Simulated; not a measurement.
# Au2Br6Cs2, LDA: a self-consistent calculation at fixed positions

Program: an electronic-structure code (development build), plane waves with its own PAW datasets. The cell is strained, with displaced atoms. It was generated, and needn't be a real material.

## Input

Lengths are in Å, energies in eV and positions fractional. Keys for the starting density, mixing and convergence are left out.

```yaml
crystal:
  lattice:
    - [-0.000611, 7.776602, 0.002722]
    - [7.777587, -0.000611, 0.000179]
    - [3.888357, 3.886011, -5.668017]
  atoms:
    - { symbol: Au, position: [0.953702, 0.977718, 0.018333] }
    - { symbol: Au, position: [0.481258, 0.486835, 0.032054] }
    - { symbol: Br, position: [0.203966, 0.179774, 0.981796] }
    - { symbol: Br, position: [0.255894, 0.789859, 0.957671] }
    - { symbol: Br, position: [0.843205, 0.753268, 0.976293] }
    - { symbol: Br, position: [0.800637, 0.197379, 0.98215] }
    - { symbol: Br, position: [0.736543, 0.675351, 0.601165] }
    - { symbol: Br, position: [0.232585, 0.234921, 0.463767] }
    - { symbol: Cs, position: [0.76969, 0.242761, 0.512684] }
    - { symbol: Cs, position: [0.202104, 0.753905, 0.503449] }
kpoints:
  mp_grid: { grid: [3, 3, 3], shift: [0.0, 0.0, 0.5] }
magnetization:
  spin_polarized: false
scf:
  occupations: { method: fermi_dirac }
  lower_state_search: "off"
hamiltonian:
  pseudopotentials: { kind: paw }
  xc: lda
basis:
  ecutwfc: 420
```

## Result

- Free energy: -52908.0458 eV per cell, -5290.8046 eV per atom (its zero depends on the PAW datasets)
- Energy extrapolated to zero smearing: -52908.0426 eV per cell
- Valence electrons: 98
- k-points at the start of the run: 14
- Spin: not polarised

Electrons near each atom are the smooth valence density's integral over a sphere (radii in Å: Au 1.40, Br 1.40, Cs 1.40). The spheres may overlap, only waves up to 11 Å⁻¹ are summed, and the values aren't ionic charges.

| Atom | Electrons |
|---|---|
| Au 1 | 18.56 |
| Au 2 | 17.76 |
| Br 3 | 6.20 |
| Br 4 | 6.01 |
| Br 5 | 6.40 |
| Br 6 | 6.63 |
| Br 7 | 6.09 |
| Br 8 | 6.10 |
| Cs 9 | 6.66 |
| Cs 10 | 6.67 |

Long-wave Fourier components of the smooth valence density, as its integral over the cell times exp(-iG·r), in electrons:

| h k l | d, Å | Re | Im |
|---|---|---|---|
| 1 0 0 | 6.415 | 8.71 | 1.98 |
| 0 1 0 | 6.414 | 4.07 | 1.05 |
| 0 1 1 | 6.414 | 1.77 | 3.62 |
| 1 0 1 | 6.411 | -1.33 | 4.66 |
| 0 0 1 | 5.670 | 31.4 | 1.01 |
| 1 -1 0 | 5.500 | 30.9 | -1.48 |
| 1 1 1 | 5.499 | 32.1 | 5.12 |
| 1 -1 -1 | 3.948 | 27.9 | 7.37 |
| 1 1 0 | 3.948 | 29.4 | 4.96 |
| 1 -1 1 | 3.947 | 31.1 | -0.64 |
| 1 1 2 | 3.946 | 31.7 | -0.06 |
| 0 2 1 | 3.889 | 31.1 | -1.44 |
| 2 0 1 | 3.888 | 28.9 | 9.81 |
| 1 0 -1 | 3.400 | 4.17 | 0.62 |

This state isn't known to be the ground state.
